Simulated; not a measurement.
# Eu4Ag4, PBE: a self-consistent calculation at fixed positions

Program: an electronic-structure code (development build), plane waves with its own PAW datasets. The cell is a known structure type with other elements put in, at an estimated volume. It was generated, and needn't be a real material.

## Input

Lengths are in Å, energies in eV and positions fractional. Keys for the starting density, mixing and convergence are left out.

```yaml
crystal:
  lattice:
    - [6.36626336, -5.99131558, 0.0]
    - [2.12208812, -5.99131558, -4.86751943]
    - [4.24417524, 0.0, -4.86751943]
  atoms:
    - { symbol: Eu, position: [0.0538, 0.6614, 0.0886] }
    - { symbol: Eu, position: [0.5538, 0.1614, 0.5886] }
    - { symbol: Eu, position: [0.4462, 0.8386, 0.4114] }
    - { symbol: Eu, position: [0.9462, 0.3386, 0.9114] }
    - { symbol: Ag, position: [0.412, 0.736, 0.014] }
    - { symbol: Ag, position: [0.912, 0.236, 0.514] }
    - { symbol: Ag, position: [0.088, 0.764, 0.486] }
    - { symbol: Ag, position: [0.588, 0.264, 0.986] }
kpoints:
  mp_grid: { grid: [3, 4, 4], shift: [0.0, 0.0, 0.0] }
magnetization:
  spin_polarized: true
scf:
  occupations: { method: fermi_dirac }
hamiltonian:
  pseudopotentials: { kind: paw }
  xc: pbe
basis:
  ecutwfc: 420
```

## Result

- Free energy: -65430.8409 eV per cell, -8178.8551 eV per atom (its zero depends on the PAW datasets)
- Energy extrapolated to zero smearing: -65430.6768 eV per cell
- Valence electrons: 144
- k-points at the start of the run: 26
- Spin: collinear
- Total spin moment of the cell: about 28.7 μB

Electrons near each atom are the smooth valence density's integral over a sphere (radii in Å: Eu 1.40, Ag 1.40). The spheres may overlap, only waves up to 11 Å⁻¹ are summed, and the values aren't ionic charges. The spin moments are the program's own, from other spheres that don't overlap.

| Atom | Electrons | Spin moment, μB |
|---|---|---|
| Eu 1 | 14.73 | 6.85 |
| Eu 2 | 14.73 | 6.85 |
| Eu 3 | 14.73 | 6.85 |
| Eu 4 | 14.73 | 6.85 |
| Ag 5 | 18.03 | 0.01 |
| Ag 6 | 18.03 | 0.01 |
| Ag 7 | 18.03 | 0.01 |
| Ag 8 | 18.03 | 0.01 |

Long-wave Fourier components of the smooth valence density, as the integral over the cell of the density times exp(-iG·r), in electrons:

| h k l | d, Å | Re | Im |
|---|---|---|---|
| 1 1 0 | 5.991 | 28.4 | 0.00 |
| 2 1 1 | 4.001 | -23.6 | 0.00 |
| 1 0 1 | 4.001 | -23.6 | 0.00 |
| 1 2 1 | 3.778 | 1.80 | 0.00 |
| 1 0 -1 | 3.778 | -1.79 | 0.00 |
| 2 0 0 | 3.091 | 54.2 | 0.00 |
| 2 2 2 | 3.091 | -54.2 | 0.00 |
| 1 -1 0 | 3.091 | -54.2 | 0.00 |
| 1 1 2 | 3.091 | 54.2 | 0.00 |
| 2 2 0 | 2.996 | -49.7 | 0.00 |
| 3 2 1 | 2.909 | -42.6 | 0.00 |
| 0 1 -1 | 2.909 | -42.6 | 0.00 |
| 2 3 1 | 2.551 | 56.2 | 0.00 |
| 2 1 -1 | 2.551 | -56.2 | 0.00 |

This state isn't known to be the ground state.
